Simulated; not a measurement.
# N6Th3Li6, PBE: a self-consistent calculation at fixed positions

Program: an electronic-structure code (development build), plane waves with its own PAW datasets. The cell is strained, with displaced atoms. It was generated, and needn't be a real material.

## Input

Lengths are in Å, energies in eV and positions fractional. Keys for the starting density, mixing and convergence are left out.

```yaml
crystal:
  lattice:
    - [3.337216, 5.607466, -0.122436]
    - [-3.225948, 5.543225, -0.010602]
    - [-0.096959, -0.066593, 5.410265]
  atoms:
    - { symbol: "N", position: [0.353691, 0.662729, 0.256694] }
    - { symbol: "N", position: [0.984892, 0.351368, 0.280647] }
    - { symbol: "N", position: [0.665061, 0.989494, 0.263688] }
    - { symbol: "N", position: [0.659289, 0.329412, 0.709645] }
    - { symbol: "N", position: [0.007594, 0.662969, 0.723452] }
    - { symbol: "N", position: [0.322702, 0.022575, 0.741687] }
    - { symbol: Th, position: [0.008389, 0.997596, 0.996337] }
    - { symbol: Th, position: [0.329702, 0.330234, 0.022341] }
    - { symbol: Th, position: [0.661953, 0.683308, 0.975804] }
    - { symbol: Li, position: [0.34435, 0.678651, 0.625788] }
    - { symbol: Li, position: [0.958992, 0.344822, 0.629694] }
    - { symbol: Li, position: [0.676972, 0.981698, 0.633186] }
    - { symbol: Li, position: [0.649685, 0.32071, 0.369996] }
    - { symbol: Li, position: [0.034507, 0.652167, 0.370093] }
    - { symbol: Li, position: [0.304666, 0.034402, 0.362871] }
kpoints:
  mp_grid: { grid: [3, 3, 4], shift: [0.5, 0.0, 0.5] }
magnetization:
  spin_polarized: false
scf:
  occupations: { method: fermi_dirac }
  lower_state_search: "off"
hamiltonian:
  pseudopotentials: { kind: paw }
  xc: pbe
basis:
  ecutwfc: 420
```

## Result

- Free energy: -43244.6143 eV per cell, -2882.9743 eV per atom (its zero depends on the PAW datasets)
- Energy extrapolated to zero smearing: -43244.6141 eV per cell
- Valence electrons: 84
- k-points at the start of the run: 18
- Spin: not polarised

Electrons near each atom are the smooth valence density's integral over a sphere (radii in Å: N 1.02, Th 1.40, Li 1.40). The spheres may overlap, only waves up to 11 Å⁻¹ are summed, and the values aren't ionic charges.

| Atom | Electrons |
|---|---|
| N 1 | 4.75 |
| N 2 | 4.72 |
| N 3 | 4.74 |
| N 4 | 4.72 |
| N 5 | 4.73 |
| N 6 | 4.77 |
| Th 7 | 8.57 |
| Th 8 | 8.61 |
| Th 9 | 8.60 |
| Li 10 | 3.30 |
| Li 11 | 3.54 |
| Li 12 | 3.38 |
| Li 13 | 3.63 |
| Li 14 | 3.42 |
| Li 15 | 3.32 |

Long-wave Fourier components of the smooth valence density, as its integral over the cell times exp(-iG·r), in electrons:

| h k l | d, Å | Re | Im |
|---|---|---|---|
| 1 0 0 | 5.701 | -0.49 | -0.42 |
| 0 1 0 | 5.606 | 0.19 | -0.12 |
| 1 1 0 | 5.573 | -1.00 | -0.18 |
| 0 0 1 | 5.407 | 10.5 | 0.09 |
| 1 0 -1 | 4.008 | 0.94 | -2.04 |
| 1 1 -1 | 3.928 | -2.23 | -0.46 |
| 0 1 1 | 3.927 | 0.63 | 1.99 |
| 0 1 -1 | 3.858 | 2.83 | 0.55 |
| 1 0 1 | 3.843 | -2.04 | -0.74 |
| 1 1 1 | 3.836 | 0.07 | -0.05 |
| 1 -1 0 | 3.280 | -3.06 | -0.19 |
| 2 1 0 | 3.260 | -3.69 | -0.46 |
| 1 2 0 | 3.207 | -4.19 | -0.24 |
| 2 0 0 | 2.850 | 0.16 | -0.55 |

This state isn't known to be the ground state.
